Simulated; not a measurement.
# K2PtBr5, r2SCAN: a self-consistent calculation at fixed positions

Program: an electronic-structure code (development build), plane waves with its own PAW datasets. The cell is a crystal's, with a point defect. It was generated, and needn't be a real material.

## Input

Lengths are in Å, energies in eV and positions fractional. Keys for the starting density, mixing and convergence are left out.

```yaml
crystal:
  lattice:
    - [0.004703, 5.000483, 5.059774]
    - [4.948235, 0.099642, 4.964835]
    - [5.066307, 5.023616, -0.018429]
  atoms:
    - { symbol: K, position: [0.251111, 0.24867, 0.248025] }
    - { symbol: K, position: [0.759665, 0.744429, 0.755447] }
    - { symbol: Pt, position: [0.996313, 0.96933, 0.052715] }
    - { symbol: Br, position: [0.732592, 0.23851, 0.272084] }
    - { symbol: Br, position: [0.215842, 0.770186, 0.757726] }
    - { symbol: Br, position: [0.776458, 0.236346, 0.741993] }
    - { symbol: Br, position: [0.186823, 0.276808, 0.784394] }
    - { symbol: Br, position: [0.735015, 0.766295, 0.260277] }
kpoints:
  mp_grid: { grid: [3, 3, 3], shift: [0.5, 0.0, 0.0] }
magnetization:
  spin_polarized: false
scf:
  occupations: { method: fermi_dirac }
  lower_state_search: "off"
hamiltonian:
  pseudopotentials: { kind: paw }
  xc: r2scan
basis:
  ecutwfc: 500
```

## Result

- Free energy: -29594.0154 eV per cell, -3699.2519 eV per atom (its zero depends on the PAW datasets)
- Energy extrapolated to zero smearing: -29593.9582 eV per cell
- Valence electrons: 71
- k-points at the start of the run: 14
- Spin: not polarised

Electrons near each atom are the smooth valence density's integral over a sphere (radii in Å: K 1.40, Pt 1.40, Br 1.40). The spheres may overlap, only waves up to 11 Å⁻¹ are summed, and the values aren't ionic charges.

| Atom | Electrons |
|---|---|
| K 1 | 7.80 |
| K 2 | 7.81 |
| Pt 3 | 17.00 |
| Br 4 | 6.14 |
| Br 5 | 6.12 |
| Br 6 | 6.05 |
| Br 7 | 6.13 |
| Br 8 | 6.21 |

Long-wave Fourier components of the smooth valence density, as its integral over the cell times exp(-iG·r), in electrons:

| h k l | d, Å | Re | Im |
|---|---|---|---|
| 0 0 1 | 5.829 | 15.1 | 0.61 |
| 1 1 1 | 5.802 | 15.5 | 3.85 |
| 1 0 0 | 5.793 | 19.0 | 6.39 |
| 0 1 0 | 5.649 | 16.1 | -2.64 |
| 1 1 0 | 5.020 | 5.56 | 3.19 |
| 0 1 1 | 5.003 | 5.34 | -3.03 |
| 1 0 1 | 4.961 | 15.4 | -1.56 |
| 1 0 -1 | 3.585 | 12.7 | -1.43 |
| 1 1 2 | 3.567 | 18.6 | -6.73 |
| 2 1 1 | 3.557 | 20.1 | -1.18 |
| 1 2 1 | 3.504 | 12.6 | 2.26 |
| 0 1 -1 | 3.501 | 18.0 | 6.85 |
| 1 -1 0 | 3.479 | 19.2 | -0.54 |
| 0 1 2 | 3.051 | 9.91 | -2.62 |

This state isn't known to be the ground state.
